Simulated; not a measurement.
# S2F2Er2, LDA +U: a self-consistent calculation at fixed positions

Program: an electronic-structure code (development build), plane waves with its own PAW datasets. The cell is a known structure type with other elements put in, at an estimated volume. It was generated, and needn't be a real material.

## Input

Lengths are in Å, energies in eV and positions fractional. Keys for the starting density, mixing and convergence are left out.

```yaml
crystal:
  lattice:
    - [3.77304571, 0.0, 0.0]
    - [0.0, 3.77304571, 0.0]
    - [0.0, 0.0, 6.77191457]
  atoms:
    - { symbol: S, position: [0.25, 0.25, 0.6461] }
    - { symbol: S, position: [0.75, 0.75, 0.3539] }
    - { symbol: F, position: [0.75, 0.25, 0.0] }
    - { symbol: F, position: [0.25, 0.75, 0.0] }
    - { symbol: Er, position: [0.25, 0.25, 0.22887], spin: 3.0 }
    - { symbol: Er, position: [0.75, 0.75, 0.77113], spin: -3.0 }
kpoints:
  mp_grid: { grid: [5, 5, 3], shift: [0.0, 0.0, 0.0] }
magnetization:
  spin_polarized: true
scf:
  occupations: { method: methfessel_paxton, width: 0.0438 }
hamiltonian:
  pseudopotentials: { kind: paw }
  xc: lda
  hubbard:
    projectors: all-electron-ortho-atomic
    sites: [{ species: Er, l: f, u: 6.45, j: 0.81 }]
    double_counting: amf
basis:
  ecutwfc: 420
```

## Result

- Free energy: -27075.3937 eV per cell, -4512.5656 eV per atom (its zero depends on the PAW datasets)
- Energy extrapolated to zero smearing: -27075.3937 eV per cell
- Valence electrons: 70
- k-points at the start of the run: 38 (the crystal's symmetry wasn't imposed)
- Spin: collinear
- Total spin moment of the cell: about 0.0 μB

Electrons near each atom are the smooth valence density's integral over a sphere (radii in Å: S 1.32, F 0.96, Er 1.40). The spheres may overlap, only waves up to 11 Å⁻¹ are summed, and the values aren't ionic charges. The spin moments are the program's own, from other spheres that don't overlap.

| Atom | Electrons | Spin moment, μB |
|---|---|---|
| S 1 | 5.42 | 0.00 |
| S 2 | 5.42 | 0.00 |
| F 3 | 6.70 | 0.00 |
| F 4 | 6.70 | 0.00 |
| Er 5 | 19.75 | 0.99 |
| Er 6 | 19.75 | -0.99 |

Long-wave Fourier components of the smooth valence density, as its integral over the cell times exp(-iG·r), in electrons:

| h k l | d, Å | Re | Im |
|---|---|---|---|
| 0 0 1 | 6.772 | 12.2 | 0.00 |
| 0 0 2 | 3.386 | -20.0 | 0.00 |
| 0 1 1 | 3.296 | -25.1 | -0.01 |
| 0 1 -1 | 3.296 | 25.1 | 0.01 |
| 1 0 1 | 3.296 | -25.1 | 0.00 |
| 1 0 -1 | 3.296 | 25.1 | 0.00 |
| 1 1 0 | 2.668 | -20.4 | -0.01 |
| 1 -1 0 | 2.668 | 20.4 | -0.01 |
| 0 1 2 | 2.520 | -10.2 | -0.01 |
| 0 1 -2 | 2.520 | 10.2 | 0.01 |
| 1 0 2 | 2.520 | -10.2 | 0.00 |
| 1 0 -2 | 2.520 | 10.2 | 0.00 |
| 1 1 1 | 2.482 | 8.55 | 0.00 |
| 1 1 -1 | 2.482 | 8.55 | -0.01 |

This state isn't known to be the ground state. An open f shell has many self-consistent states, and a run often ends in a higher one.
